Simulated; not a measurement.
# Li8I4Cl4, PBE: a self-consistent calculation at fixed positions

Program: an electronic-structure code (development build), plane waves with its own PAW datasets. The cell is a known structure type with other elements put in, then strained and with its atoms displaced. It was generated, and needn't be a real material.

## Input

Lengths are in Å, energies in eV and positions fractional. Keys for the starting density, mixing and convergence are left out.

```yaml
crystal:
  lattice:
    - [7.027, 0.051689, -0.03031]
    - [0.05177, 6.683929, 0.007028]
    - [-0.039832, 0.009286, 8.680189]
  atoms:
    - { symbol: Li, position: [0.756935, 0.252876, 0.642025] }
    - { symbol: Li, position: [0.258551, 0.719766, 0.656298] }
    - { symbol: Li, position: [0.226307, 0.265903, 0.653539] }
    - { symbol: Li, position: [0.752237, 0.765595, 0.673252] }
    - { symbol: Li, position: [0.238712, 0.738839, 0.167446] }
    - { symbol: Li, position: [0.764017, 0.261881, 0.160299] }
    - { symbol: Li, position: [0.75026, 0.746569, 0.157843] }
    - { symbol: Li, position: [0.269662, 0.252273, 0.165727] }
    - { symbol: I, position: [0.981849, 0.987591, 0.496748] }
    - { symbol: I, position: [0.480398, 0.506012, 0.510452] }
    - { symbol: I, position: [0.478644, 0.489705, 0.006767] }
    - { symbol: I, position: [0.004554, 0.991073, 0.016451] }
    - { symbol: Cl, position: [0.979715, 0.495681, 0.262103] }
    - { symbol: Cl, position: [0.504681, 0.002116, 0.249476] }
    - { symbol: Cl, position: [0.493767, 0.000518, 0.759187] }
    - { symbol: Cl, position: [0.017825, 0.482355, 0.755221] }
kpoints:
  mp_grid: { grid: [3, 3, 2], shift: [0.0, 0.0, 0.5] }
magnetization:
  spin_polarized: false
scf:
  occupations: { method: fermi_dirac }
  lower_state_search: "off"
hamiltonian:
  pseudopotentials: { kind: paw }
  xc: pbe
basis:
  ecutwfc: 420
```

## Result

- Free energy: -36030.0039 eV per cell, -2251.8752 eV per atom (its zero depends on the PAW datasets)
- Energy extrapolated to zero smearing: -36030.0039 eV per cell
- Valence electrons: 120
- k-points at the start of the run: 9
- Spin: not polarised

Electrons near each atom are the smooth valence density's integral over a sphere (radii in Å: Li 1.40, I 1.40, Cl 1.28). The spheres may overlap, only waves up to 11 Å⁻¹ are summed, and the values aren't ionic charges.

| Atom | Electrons |
|---|---|
| Li 1 | 2.52 |
| Li 2 | 2.68 |
| Li 3 | 2.71 |
| Li 4 | 2.51 |
| Li 5 | 2.55 |
| Li 6 | 2.61 |
| Li 7 | 2.57 |
| Li 8 | 2.62 |
| I 9 | 15.17 |
| I 10 | 15.19 |
| I 11 | 15.17 |
| I 12 | 15.17 |
| Cl 13 | 6.23 |
| Cl 14 | 6.22 |
| Cl 15 | 6.20 |
| Cl 16 | 6.24 |

Long-wave Fourier components of the smooth valence density, as its integral over the cell times exp(-iG·r), in electrons:

| h k l | d, Å | Re | Im |
|---|---|---|---|
| 0 0 1 | 8.680 | -0.28 | -1.85 |
| 1 0 0 | 7.026 | 0.49 | -2.58 |
| 0 1 0 | 6.683 | -0.87 | 0.61 |
| 1 0 -1 | 5.485 | -2.47 | -0.18 |
| 1 0 1 | 5.438 | 0.96 | -3.89 |
| 0 1 1 | 5.301 | 0.85 | -3.42 |
| 0 1 -1 | 5.290 | 0.42 | 0.74 |
| 1 1 0 | 4.880 | 32.3 | 6.65 |
| 1 -1 0 | 4.806 | 32.5 | 4.12 |
| 0 0 2 | 4.340 | 24.2 | -19.1 |
| 1 1 -1 | 4.262 | -0.11 | 0.91 |
| 1 1 1 | 4.245 | -0.84 | -2.22 |
| 1 -1 -1 | 4.219 | 3.21 | -2.56 |
| 1 -1 1 | 4.191 | -2.55 | -4.47 |

This state isn't known to be the ground state.
